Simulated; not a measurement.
# Eu2Se, PBE: a self-consistent calculation at fixed positions

Program: an electronic-structure code (development build), plane waves with its own PAW datasets. The cell is a known structure type with other elements put in, then strained and with its atoms displaced. It was generated, and needn't be a real material.

## Input

Lengths are in Å, energies in eV and positions fractional. Keys for the starting density, mixing and convergence are left out.

```yaml
crystal:
  lattice:
    - [0.055746, 3.641424, 3.735318]
    - [3.778518, 0.048487, 3.742576]
    - [3.851361, 3.721526, -0.024356]
  atoms:
    - { symbol: Eu, position: [0.310217, 0.209096, 0.252146] }
    - { symbol: Eu, position: [0.792083, 0.722929, 0.778809] }
    - { symbol: Se, position: [0.975274, 0.998508, 0.051354] }
kpoints:
  mp_grid: { grid: [4, 4, 4], shift: [0.0, 0.0, 0.5] }
magnetization:
  spin_polarized: false
scf:
  occupations: { method: fermi_dirac }
  lower_state_search: "off"
hamiltonian:
  pseudopotentials: { kind: paw }
  xc: pbe
basis:
  ecutwfc: 420
```

## Result

- Free energy: -22991.0793 eV per cell, -7663.6931 eV per atom (its zero depends on the PAW datasets)
- Energy extrapolated to zero smearing: -22990.1924 eV per cell
- Valence electrons: 50
- k-points at the start of the run: 32
- Spin: not polarised

Electrons near each atom are the smooth valence density's integral over a sphere (radii in Å: Eu 1.40, Se 1.40). The spheres may overlap, only waves up to 11 Å⁻¹ are summed, and the values aren't ionic charges.

| Atom | Electrons |
|---|---|
| Eu 1 | 14.77 |
| Eu 2 | 14.75 |
| Se 3 | 15.02 |

Long-wave Fourier components of the smooth valence density, as its integral over the cell times exp(-iG·r), in electrons:

| h k l | d, Å | Re | Im |
|---|---|---|---|
| 0 0 1 | 4.376 | 14.5 | -4.37 |
| 1 1 1 | 4.338 | 11.2 | -1.68 |
| 0 1 0 | 4.263 | 14.0 | 0.33 |
| 1 0 0 | 4.251 | 11.4 | 2.49 |
| 0 1 1 | 3.785 | -10.8 | -6.55 |
| 1 1 0 | 3.751 | -10.4 | 4.54 |
| 1 0 1 | 3.655 | -8.31 | 7.08 |
| 1 1 2 | 2.676 | 25.4 | -9.78 |
| 1 0 -1 | 2.670 | 25.7 | 0.81 |
| 1 2 1 | 2.659 | 27.1 | -1.34 |
| 0 1 -1 | 2.629 | 25.7 | 8.46 |
| 2 1 1 | 2.607 | 24.5 | -8.52 |
| 1 -1 0 | 2.585 | 24.1 | -7.08 |
| 0 1 2 | 2.300 | 3.99 | -5.33 |

This state isn't known to be the ground state.
